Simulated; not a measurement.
# TaN3, r2SCAN: a self-consistent calculation at fixed positions

Program: an electronic-structure code (development build), plane waves with its own PAW datasets. The cell is a known structure type with other elements put in, at an estimated volume. It was generated, and needn't be a real material.

## Input

Lengths are in Å, energies in eV and positions fractional. Keys for the starting density, mixing and convergence are left out.

```yaml
crystal:
  lattice:
    - [3.717433, 0.0, 0.0]
    - [0.0, 3.717433, 0.0]
    - [0.0, 0.0, 3.717433]
  atoms:
    - { symbol: Ta, position: [0.0, 0.0, 0.0] }
    - { symbol: "N", position: [0.5, 0.0, 0.0] }
    - { symbol: "N", position: [0.0, 0.5, 0.0] }
    - { symbol: "N", position: [0.0, 0.0, 0.5] }
kpoints:
  mp_grid: { grid: [5, 5, 5], shift: [0.5, 0.5, 0.5] }
magnetization:
  spin_polarized: false
scf:
  occupations: { method: fermi_dirac }
  lower_state_search: "off"
hamiltonian:
  pseudopotentials: { kind: paw }
  xc: r2scan
basis:
  ecutwfc: 500
```

## Result

- Free energy: -11091.9115 eV per cell, -2772.9779 eV per atom (its zero depends on the PAW datasets)
- Energy extrapolated to zero smearing: -11091.8460 eV per cell
- Valence electrons: 28
- k-points at the start of the run: 10
- Spin: not polarised

Electrons near each atom are the smooth valence density's integral over a sphere (radii in Å: Ta 1.40, N 1.02). The spheres may overlap, only waves up to 11 Å⁻¹ are summed, and the values aren't ionic charges.

| Atom | Electrons |
|---|---|
| Ta 1 | 13.42 |
| N 2 | 4.94 |
| N 3 | 4.94 |
| N 4 | 4.94 |

Long-wave Fourier components of the smooth valence density, as its integral over the cell times exp(-iG·r), in electrons:

| h k l | d, Å | Re | Im |
|---|---|---|---|
| 0 0 1 | 3.717 | 11.9 | 0.00 |
| 0 1 0 | 3.717 | 11.9 | 0.00 |
| 1 0 0 | 3.717 | 11.9 | 0.00 |
| 0 1 1 | 2.629 | 2.62 | 0.00 |
| 0 1 -1 | 2.629 | 2.62 | 0.00 |
| 1 0 1 | 2.629 | 2.62 | 0.00 |
| 1 0 -1 | 2.629 | 2.62 | 0.00 |
| 1 1 0 | 2.629 | 2.62 | 0.00 |
| 1 -1 0 | 2.629 | 2.62 | 0.00 |
| 1 1 1 | 2.146 | -2.82 | 0.00 |
| 1 1 -1 | 2.146 | -2.82 | 0.00 |
| 1 -1 1 | 2.146 | -2.82 | 0.00 |
| 1 -1 -1 | 2.146 | -2.82 | 0.00 |
| 0 0 2 | 1.859 | 8.48 | 0.00 |

This state isn't known to be the ground state.
